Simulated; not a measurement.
# Mn2Ni4O8, PBE +U: a self-consistent calculation at fixed positions

Program: an electronic-structure code (development build), plane waves with its own PAW datasets. The cell is a known structure type with other elements put in, at an estimated volume. It was generated, and needn't be a real material.

## Input

Lengths are in Å, energies in eV and positions fractional. Keys for the starting density, mixing and convergence are left out.

```yaml
crystal:
  lattice:
    - [0.0, 3.90857293, 3.90857293]
    - [3.90857293, 0.0, 3.90857293]
    - [3.90857293, 3.90857293, 0.0]
  atoms:
    - { symbol: Mn, position: [0.125, 0.125, 0.125], spin: 4.5 }
    - { symbol: Mn, position: [0.875, 0.875, 0.875], spin: 4.5 }
    - { symbol: Ni, position: [0.5, 0.5, 0.5], spin: 2.0 }
    - { symbol: Ni, position: [0.0, 0.5, 0.5], spin: 2.0 }
    - { symbol: Ni, position: [0.5, 0.5, 0.0], spin: 2.0 }
    - { symbol: Ni, position: [0.5, 0.0, 0.5], spin: 2.0 }
    - { symbol: O, position: [0.2643, 0.2643, 0.2643] }
    - { symbol: O, position: [0.2929, 0.7357, 0.7357] }
    - { symbol: O, position: [0.2643, 0.2643, 0.7071] }
    - { symbol: O, position: [0.7357, 0.2929, 0.7357] }
    - { symbol: O, position: [0.7071, 0.2643, 0.2643] }
    - { symbol: O, position: [0.7357, 0.7357, 0.7357] }
    - { symbol: O, position: [0.2643, 0.7071, 0.2643] }
    - { symbol: O, position: [0.7357, 0.7357, 0.2929] }
kpoints:
  mp_grid: { grid: [4, 4, 4], shift: [0.0, 0.0, 0.0] }
magnetization:
  spin_polarized: true
scf:
  occupations: { method: tetrahedron }
hamiltonian:
  pseudopotentials: { kind: paw }
  xc: pbe
  hubbard:
    projectors: all-electron-ortho-atomic
    sites:
      - { species: Mn, l: d, u_eff: 1.21 }
      - { species: Ni, l: d, u_eff: 3.19 }
basis:
  ecutwfc: 420
```

## Result

- Free energy: -35680.5086 eV per cell, -2548.6078 eV per atom (its zero depends on the PAW datasets)
- Valence electrons: 150
- k-points at the start of the run: 36 (the crystal's symmetry wasn't imposed)
- Spin: collinear
- Total spin moment of the cell: about 7.0 μB

Electrons near each atom are the smooth valence density's integral over a sphere (radii in Å: Mn 1.40, Ni 1.38, O 0.95). The spheres may overlap, only waves up to 11 Å⁻¹ are summed, and the values aren't ionic charges. The spin moments are the program's own, from other spheres that don't overlap.

| Atom | Electrons | Spin moment, μB |
|---|---|---|
| Mn 1 | 15.30 | 3.20 |
| Mn 2 | 15.30 | 3.20 |
| Ni 3 | 19.61 | -1.29 |
| Ni 4 | 19.61 | -1.29 |
| Ni 5 | 19.54 | 0.94 |
| Ni 6 | 19.54 | 0.94 |
| O 7 | 5.86 | -0.02 |
| O 8 | 5.86 | -0.02 |
| O 9 | 5.86 | -0.03 |
| O 10 | 5.86 | -0.03 |
| O 11 | 5.86 | -0.02 |
| O 12 | 5.86 | -0.02 |
| O 13 | 5.86 | -0.03 |
| O 14 | 5.86 | -0.03 |

Long-wave Fourier components of the smooth valence density, as its integral over the cell times exp(-iG·r), in electrons:

| h k l | d, Å | Re | Im |
|---|---|---|---|
| 0 0 1 | 4.513 | -19.3 | 0.00 |
| 0 1 0 | 4.513 | -19.3 | 0.00 |
| 1 0 0 | 4.513 | -19.3 | 0.00 |
| 1 1 1 | 4.513 | 19.3 | 0.00 |
| 0 1 1 | 3.909 | 0.19 | 0.00 |
| 0 1 -1 | 2.764 | 20.8 | 0.00 |
| 1 0 -1 | 2.764 | 20.6 | 0.00 |
| 1 1 2 | 2.764 | -20.6 | 0.00 |
| 1 2 1 | 2.764 | -20.6 | 0.00 |
| 1 -1 0 | 2.764 | 20.6 | 0.00 |
| 2 1 1 | 2.764 | -20.5 | 0.00 |
| 0 1 2 | 2.357 | -34.7 | 0.00 |
| 0 2 1 | 2.357 | -34.7 | 0.00 |
| 1 0 2 | 2.357 | -34.6 | 0.00 |

This state isn't known to be the ground state.
